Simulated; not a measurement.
# Pt5MgMn, a composed functional: a self-consistent calculation at fixed positions

Program: an electronic-structure code (development build), plane waves with its own PAW datasets. The cell is a known structure type with other elements put in, at an estimated volume. It was generated, and needn't be a real material.

## Input

Lengths are in Å, energies in eV and positions fractional. Keys for the starting density, mixing and convergence are left out.

```yaml
crystal:
  lattice:
    - [3.853146, 0.0, 0.0]
    - [0.0, 3.853146, 0.0]
    - [0.0, 0.0, 6.951798]
  atoms:
    - { symbol: Pt, position: [0.0, 0.5, 0.27938] }
    - { symbol: Pt, position: [0.5, 0.0, 0.27938] }
    - { symbol: Pt, position: [0.0, 0.5, 0.72062] }
    - { symbol: Pt, position: [0.5, 0.0, 0.72062] }
    - { symbol: Pt, position: [0.0, 0.0, 0.0] }
    - { symbol: Mg, position: [0.0, 0.0, 0.5] }
    - { symbol: Mn, position: [0.5, 0.5, 0.0] }
kpoints:
  mp_grid: { grid: [5, 5, 3], shift: [0.5, 0.5, 0.5] }
magnetization:
  spin_polarized: false
scf:
  occupations: { method: fermi_dirac }
  lower_state_search: "off"
hamiltonian:
  pseudopotentials: { kind: paw }
  xc: { exchange: r2scan, correlation: pbesol }
basis:
  ecutwfc: 500
```

## Result

- Free energy: -68587.6793 eV per cell, -9798.2399 eV per atom (its zero depends on the PAW datasets)
- Energy extrapolated to zero smearing: -68587.5870 eV per cell
- Valence electrons: 115
- k-points at the start of the run: 12
- Spin: not polarised

Electrons near each atom are the smooth valence density's integral over a sphere (radii in Å: Pt 1.40, Mg 1.40, Mn 1.40). The spheres may overlap, only waves up to 11 Å⁻¹ are summed, and the values aren't ionic charges.

| Atom | Electrons |
|---|---|
| Pt 1 | 17.21 |
| Pt 2 | 17.21 |
| Pt 3 | 17.21 |
| Pt 4 | 17.21 |
| Pt 5 | 17.18 |
| Mg 6 | 10.23 |
| Mn 7 | 14.52 |

Long-wave Fourier components of the smooth valence density, as its integral over the cell times exp(-iG·r), in electrons:

| h k l | d, Å | Re | Im |
|---|---|---|---|
| 0 0 1 | 6.952 | 8.90 | 0.00 |
| 0 1 0 | 3.853 | 9.22 | 0.00 |
| 1 0 0 | 3.853 | 9.22 | 0.00 |
| 0 0 2 | 3.476 | -14.6 | 0.00 |
| 0 1 1 | 3.370 | -6.59 | 0.00 |
| 0 1 -1 | 3.370 | -6.59 | 0.00 |
| 1 0 1 | 3.370 | -6.59 | 0.00 |
| 1 0 -1 | 3.370 | -6.59 | 0.00 |
| 1 1 0 | 2.725 | -13.0 | 0.00 |
| 1 -1 0 | 2.725 | -13.0 | 0.00 |
| 0 1 2 | 2.581 | 6.54 | 0.00 |
| 0 1 -2 | 2.581 | 6.54 | 0.00 |
| 1 0 2 | 2.581 | 6.54 | 0.00 |
| 1 0 -2 | 2.581 | 6.54 | 0.00 |

This state isn't known to be the ground state.
